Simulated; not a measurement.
# C4B4Dy2, PBE: a self-consistent calculation at fixed positions

Program: an electronic-structure code (development build), plane waves with its own PAW datasets. The cell matches entry 1522266 of the Crystallography Open Database, at 1.010 times its volume per atom.

## Input

Lengths are in Å, energies in eV and positions fractional. Keys for the starting density, mixing and convergence are left out.

```yaml
crystal:
  lattice:
    - [5.359573, 0.0, 0.0]
    - [0.0, 5.359573, 0.0]
    - [0.0, 0.0, 3.553652]
  atoms:
    - { symbol: C, position: [0.163, 0.663, 0.5] }
    - { symbol: C, position: [0.337, 0.163, 0.5] }
    - { symbol: C, position: [0.837, 0.337, 0.5] }
    - { symbol: C, position: [0.663, 0.837, 0.5] }
    - { symbol: B, position: [0.364, 0.864, 0.5] }
    - { symbol: B, position: [0.136, 0.364, 0.5] }
    - { symbol: B, position: [0.636, 0.136, 0.5] }
    - { symbol: B, position: [0.864, 0.636, 0.5] }
    - { symbol: Dy, position: [0.0, 0.0, 0.0] }
    - { symbol: Dy, position: [0.5, 0.5, 0.0] }
kpoints:
  mp_grid: { grid: [4, 4, 5], shift: [0.0, 0.0, 0.0] }
magnetization:
  spin_polarized: false
scf:
  occupations: { method: fermi_dirac }
  lower_state_search: "off"
hamiltonian:
  pseudopotentials: { kind: paw }
  xc: pbe
basis:
  ecutwfc: 420
```

## Result

- Free energy: -22835.4758 eV per cell, -2283.5476 eV per atom (its zero depends on the PAW datasets)
- Energy extrapolated to zero smearing: -22834.7602 eV per cell
- Valence electrons: 68
- k-points at the start of the run: 18
- Spin: not polarised

Electrons near each atom are the smooth valence density's integral over a sphere (radii in Å: C 1.06, B 1.15, Dy 1.40). The spheres may overlap, only waves up to 11 Å⁻¹ are summed, and the values aren't ionic charges.

| Atom | Electrons |
|---|---|
| C 1 | 4.31 |
| C 2 | 4.31 |
| C 3 | 4.31 |
| C 4 | 4.31 |
| B 5 | 3.80 |
| B 6 | 3.80 |
| B 7 | 3.80 |
| B 8 | 3.80 |
| Dy 9 | 18.01 |
| Dy 10 | 18.01 |

Long-wave Fourier components of the smooth valence density, as its integral over the cell times exp(-iG·r), in electrons:

| h k l | d, Å | Re | Im |
|---|---|---|---|
| 1 1 0 | 3.790 | 23.0 | 0.00 |
| 1 -1 0 | 3.790 | 23.0 | 0.00 |
| 0 0 1 | 3.554 | 10.2 | 0.00 |
| 0 2 0 | 2.680 | 18.5 | 0.00 |
| 2 0 0 | 2.680 | 18.5 | 0.00 |
| 1 1 1 | 2.592 | 26.7 | 0.00 |
| 1 1 -1 | 2.592 | 26.7 | 0.00 |
| 1 -1 1 | 2.592 | 26.7 | 0.00 |
| 1 -1 -1 | 2.592 | 26.7 | 0.00 |
| 1 2 0 | 2.397 | -2.86 | 0.00 |
| 1 -2 0 | 2.397 | 2.86 | 0.00 |
| 2 1 0 | 2.397 | 2.86 | 0.00 |
| 2 -1 0 | 2.397 | -2.86 | 0.00 |
| 0 2 1 | 2.140 | 22.0 | 0.00 |

This state isn't known to be the ground state.
